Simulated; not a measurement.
# Co2Sb2S2, PBE: a self-consistent calculation at fixed positions

Program: an electronic-structure code (development build), plane waves with its own PAW datasets. The cell is a slab in vacuum. It was generated, and needn't be a real material.

## Input

Lengths are in Å, energies in eV and positions fractional. Keys for the starting density, mixing and convergence are left out.

```yaml
crystal:
  lattice:
    - [4.715868, 0.0, 0.0]
    - [-0.047402, 5.813898, 0.0]
    - [0.0, 0.0, 18.015028]
  atoms:
    - { symbol: Co, position: [0.350277, 0.970561, 0.15216], spin: 3.0 }
    - { symbol: Co, position: [0.739385, 0.476657, 0.050265], spin: -3.0 }
    - { symbol: Sb, position: [0.025213, 0.342352, 0.143392] }
    - { symbol: Sb, position: [0.960734, 0.888131, 0.049648] }
    - { symbol: S, position: [0.483741, 0.63823, 0.144349] }
    - { symbol: S, position: [0.542247, 0.095903, 0.043474] }
kpoints:
  mp_grid: { grid: [4, 3, 1], shift: [0.5, 0.5, 0.0] }
magnetization:
  spin_polarized: true
scf:
  occupations: { method: fermi_dirac, width: 0.0125 }
hamiltonian:
  pseudopotentials: { kind: paw }
  xc: pbe
basis:
  ecutwfc: 420
```

## Result

- Free energy: -25022.5414 eV per cell, -4170.4236 eV per atom (its zero depends on the PAW datasets)
- Energy extrapolated to zero smearing: -25022.5405 eV per cell
- Valence electrons: 76
- k-points at the start of the run: 6
- Spin: collinear
- Total spin moment of the cell: about 0.9 μB

Electrons near each atom are the smooth valence density's integral over a sphere (radii in Å: Co 1.39, Sb 1.40, S 1.32). The spheres may overlap, only waves up to 11 Å⁻¹ are summed, and the values aren't ionic charges. The spin moments are the program's own, from other spheres that don't overlap.

| Atom | Electrons | Spin moment, μB |
|---|---|---|
| Co 1 | 16.79 | 1.22 |
| Co 2 | 16.73 | -0.60 |
| Sb 3 | 13.11 | 0.01 |
| Sb 4 | 13.16 | 0.01 |
| S 5 | 5.48 | 0.05 |
| S 6 | 5.45 | 0.03 |

Long-wave Fourier components of the smooth valence density, as its integral over the cell times exp(-iG·r), in electrons:

| h k l | d, Å | Re | Im |
|---|---|---|---|
| 0 0 1 | 18.015 | 58.1 | -41.2 |
| 0 0 2 | 9.008 | 19.2 | -54.9 |
| 0 0 3 | 6.005 | -11.0 | -38.2 |
| 0 1 0 | 5.814 | 3.43 | -0.83 |
| 0 1 1 | 5.533 | -1.01 | -3.39 |
| 0 1 -1 | 5.533 | 2.87 | 4.10 |
| 0 1 2 | 4.885 | -6.06 | -0.25 |
| 0 1 -2 | 4.885 | -2.28 | 6.01 |
| 1 0 0 | 4.716 | 4.84 | 4.49 |
| 1 0 1 | 4.562 | -0.34 | 8.75 |
| 1 0 -1 | 4.562 | 11.1 | 10.0 |
| 0 0 4 | 4.504 | -15.5 | -12.4 |
| 1 0 2 | 4.178 | 3.56 | 16.3 |
| 1 0 -2 | 4.178 | 8.39 | 21.6 |

This state isn't known to be the ground state.
